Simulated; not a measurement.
# H2Cl2Er2, PBE +U: a self-consistent calculation at fixed positions

Program: an electronic-structure code (development build), plane waves with its own PAW datasets. The cell matches entry 1530725 of the Crystallography Open Database, at 1.049 times its volume per atom.

## Input

Lengths are in Å, energies in eV and positions fractional. Keys for the starting density, mixing and convergence are left out.

```yaml
crystal:
  lattice:
    - [1.88197304, 1.08655394, 9.20735294]
    - [-1.88197304, 1.08655394, 9.20735294]
    - [0.0, -2.17311804, 9.20735294]
  atoms:
    - { symbol: H, position: [0.198, 0.198, 0.198], spin: 0.0 }
    - { symbol: H, position: [0.802, 0.802, 0.802], spin: 0.0 }
    - { symbol: Cl, position: [0.3893, 0.3893, 0.3893], spin: 0.0 }
    - { symbol: Cl, position: [0.6107, 0.6107, 0.6107], spin: 0.0 }
    - { symbol: Er, position: [0.11723, 0.11723, 0.11723], spin: 3.0 }
    - { symbol: Er, position: [0.88277, 0.88277, 0.88277], spin: 3.0 }
kpoints:
  mp_grid: { grid: [6, 6, 6], shift: [0.0, 0.0, 0.0] }
magnetization:
  spin_polarized: true
scf:
  occupations: { method: fermi_dirac }
hamiltonian:
  pseudopotentials: { kind: paw }
  xc: pbe
  hubbard:
    projectors: all-electron-ortho-atomic
    sites: [{ species: Er, l: f, u_eff: 3.76 }]
total_charge: -1
basis:
  ecutwfc: 420
```

## Result

- Free energy: -26363.0803 eV per cell, -4393.8467 eV per atom (its zero depends on the PAW datasets)
- Energy extrapolated to zero smearing: -26363.0267 eV per cell
- Valence electrons: 61
- k-points at the start of the run: 112 (the crystal's symmetry wasn't imposed)
- Spin: collinear
- Total spin moment of the cell: about 4.6 μB

Electrons near each atom are the smooth valence density's integral over a sphere (radii in Å: H 0.66, Cl 1.28, Er 1.40). The spheres may overlap, only waves up to 11 Å⁻¹ are summed, and the values aren't ionic charges. The spin moments are the program's own, from other spheres that don't overlap.

| Atom | Electrons | Spin moment, μB |
|---|---|---|
| H 1 | 0.71 | 0.00 |
| H 2 | 0.71 | 0.00 |
| Cl 3 | 6.33 | 0.00 |
| Cl 4 | 6.33 | 0.00 |
| Er 5 | 20.17 | 2.26 |
| Er 6 | 20.17 | 2.26 |

Long-wave Fourier components of the smooth valence density, as its integral over the cell times exp(-iG·r), in electrons:

| h k l | d, Å | Re | Im |
|---|---|---|---|
| 1 1 1 | 9.207 | -20.1 | 0.00 |
| 2 2 2 | 4.604 | -14.9 | 0.00 |
| 0 1 0 | 3.237 | 17.0 | 0.00 |
| 1 0 0 | 3.237 | 17.0 | 0.00 |
| 0 0 1 | 3.237 | 17.0 | 0.01 |
| 0 1 1 | 3.172 | 3.13 | 0.00 |
| 1 0 1 | 3.172 | 3.13 | 0.01 |
| 1 1 0 | 3.172 | 3.13 | -0.01 |
| 3 3 3 | 3.069 | 20.8 | 0.00 |
| 1 1 2 | 2.948 | -34.3 | -0.01 |
| 2 1 1 | 2.948 | -34.3 | 0.00 |
| 1 2 1 | 2.948 | -34.3 | 0.01 |
| 2 1 2 | 2.807 | -16.5 | -0.01 |
| 1 2 2 | 2.807 | -16.5 | 0.00 |

A later search on this cell and these settings reached a lower state, so the state above isn't the ground state. An open f shell has many self-consistent states, and a run often ends in a higher one.
